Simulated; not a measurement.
# K2Rb2Au2, r2SCAN: a self-consistent calculation at fixed positions

Program: an electronic-structure code (development build), plane waves with its own PAW datasets. The cell is a known structure type with other elements put in, at an estimated volume. It was generated, and needn't be a real material.

## Input

Lengths are in Å, energies in eV and positions fractional. Keys for the starting density, mixing and convergence are left out.

```yaml
crystal:
  lattice:
    - [4.72276, 0.0, 0.0]
    - [-2.36138, 4.090032, 0.0]
    - [0.0, 0.0, 10.468452]
  atoms:
    - { symbol: K, position: [0.0, 0.0, 0.0] }
    - { symbol: K, position: [0.0, 0.0, 0.5] }
    - { symbol: Rb, position: [0.3333, 0.6667, 0.75] }
    - { symbol: Rb, position: [0.6666, 0.3333, 0.25] }
    - { symbol: Au, position: [0.3333, 0.6667, 0.25] }
    - { symbol: Au, position: [0.6666, 0.3333, 0.75] }
kpoints:
  mp_grid: { grid: [5, 5, 2], shift: [0.0, 0.0, 0.0] }
magnetization:
  spin_polarized: false
scf:
  occupations: { method: fermi_dirac, width: 0.0159 }
  lower_state_search: "off"
hamiltonian:
  pseudopotentials: { kind: paw }
  xc: r2scan
basis:
  ecutwfc: 500
```

## Result

- Free energy: -35965.7145 eV per cell, -5994.2858 eV per atom (its zero depends on the PAW datasets)
- Energy extrapolated to zero smearing: -35965.7114 eV per cell
- Valence electrons: 74
- k-points at the start of the run: 18
- Spin: not polarised

Electrons near each atom are the smooth valence density's integral over a sphere (radii in Å: K 1.40, Rb 1.40, Au 1.40). The spheres may overlap, only waves up to 11 Å⁻¹ are summed, and the values aren't ionic charges.

| Atom | Electrons |
|---|---|
| K 1 | 7.83 |
| K 2 | 7.83 |
| Rb 3 | 7.67 |
| Rb 4 | 7.67 |
| Au 5 | 17.96 |
| Au 6 | 17.96 |

Long-wave Fourier components of the smooth valence density, as its integral over the cell times exp(-iG·r), in electrons:

| h k l | d, Å | Re | Im |
|---|---|---|---|
| 0 0 2 | 5.234 | -31.4 | 0.00 |
| 0 1 0 | 4.090 | -7.92 | 0.00 |
| 1 0 0 | 4.090 | -7.93 | -0.01 |
| 1 -1 0 | 4.090 | -7.93 | -0.01 |
| 0 1 1 | 3.810 | 15.2 | 0.00 |
| 0 1 -1 | 3.810 | -15.2 | 0.00 |
| 1 0 1 | 3.810 | -15.2 | 0.00 |
| 1 0 -1 | 3.810 | 15.2 | 0.00 |
| 1 -1 1 | 3.810 | 15.2 | 0.00 |
| 1 -1 -1 | 3.810 | -15.2 | 0.00 |
| 0 1 2 | 3.223 | 27.7 | 0.00 |
| 0 1 -2 | 3.223 | 27.7 | 0.00 |
| 1 0 2 | 3.223 | 27.7 | 0.01 |
| 1 0 -2 | 3.223 | 27.7 | 0.01 |

This state isn't known to be the ground state.
